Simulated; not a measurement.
# O6Ho2H6, PBE: a self-consistent calculation at fixed positions

Program: an electronic-structure code (development build), plane waves with its own PAW datasets. The cell comes from a database entry, at a slightly scaled volume.

## Input

Lengths are in Å, energies in eV and positions fractional. Keys for the starting density, mixing and convergence are left out.

```yaml
crystal:
  lattice:
    - [6.306413, 0.0, 0.0]
    - [-3.153206, 5.461518, 0.0]
    - [0.0, 0.0, 3.575915]
  atoms:
    - { symbol: O, position: [0.3951, 0.3112, 0.25] }
    - { symbol: O, position: [0.0839, 0.3951, 0.75] }
    - { symbol: O, position: [0.6888, 0.0839, 0.25] }
    - { symbol: O, position: [0.6049, 0.6888, 0.75] }
    - { symbol: O, position: [0.9161, 0.6049, 0.25] }
    - { symbol: O, position: [0.3112, 0.9161, 0.75] }
    - { symbol: Ho, position: [0.33333, 0.66667, 0.25] }
    - { symbol: Ho, position: [0.66666, 0.33333, 0.75] }
    - { symbol: H, position: [0.277054, 0.135931, 0.25] }
    - { symbol: H, position: [0.141123, 0.277054, 0.75] }
    - { symbol: H, position: [0.864069, 0.141123, 0.25] }
    - { symbol: H, position: [0.722946, 0.864069, 0.75] }
    - { symbol: H, position: [0.858877, 0.722946, 0.25] }
    - { symbol: H, position: [0.135931, 0.858877, 0.75] }
kpoints:
  mp_grid: { grid: [4, 4, 5], shift: [0.0, 0.0, 0.0] }
magnetization:
  spin_polarized: false
scf:
  occupations: { method: fermi_dirac }
  lower_state_search: "off"
hamiltonian:
  pseudopotentials: { kind: paw }
  xc: pbe
basis:
  ecutwfc: 420
```

## Result

- Free energy: -26143.0795 eV per cell, -1867.3628 eV per atom (its zero depends on the PAW datasets)
- Energy extrapolated to zero smearing: -26142.3467 eV per cell
- Valence electrons: 84
- k-points at the start of the run: 12
- Spin: not polarised

Electrons near each atom are the smooth valence density's integral over a sphere (radii in Å: O 0.95, Ho 1.40, H 0.66). The spheres may overlap, only waves up to 11 Å⁻¹ are summed, and the values aren't ionic charges.

| Atom | Electrons |
|---|---|
| O 1 | 5.84 |
| O 2 | 5.84 |
| O 3 | 5.84 |
| O 4 | 5.84 |
| O 5 | 5.84 |
| O 6 | 5.84 |
| Ho 7 | 18.82 |
| Ho 8 | 18.82 |
| H 9 | 1.04 |
| H 10 | 1.04 |
| H 11 | 1.04 |
| H 12 | 1.04 |
| H 13 | 1.04 |
| H 14 | 1.04 |

Long-wave Fourier components of the smooth valence density, as its integral over the cell times exp(-iG·r), in electrons:

| h k l | d, Å | Re | Im |
|---|---|---|---|
| 0 1 0 | 5.462 | -19.5 | 0.00 |
| 1 0 0 | 5.462 | -19.5 | 0.00 |
| 1 -1 0 | 5.462 | -19.5 | 0.00 |
| 2 -1 0 | 3.153 | 16.6 | 0.00 |
| 1 1 0 | 3.153 | 16.6 | 0.00 |
| 1 -2 0 | 3.153 | 16.6 | 0.00 |
| 0 1 1 | 2.992 | 15.3 | 0.00 |
| 0 1 -1 | 2.992 | -15.3 | 0.00 |
| 1 0 1 | 2.992 | -15.3 | 0.00 |
| 1 0 -1 | 2.992 | 15.3 | 0.00 |
| 1 -1 1 | 2.992 | 15.3 | 0.00 |
| 1 -1 -1 | 2.992 | -15.3 | 0.00 |
| 0 2 0 | 2.731 | -13.8 | 0.00 |
| 2 0 0 | 2.731 | -13.8 | 0.00 |

This state isn't known to be the ground state.
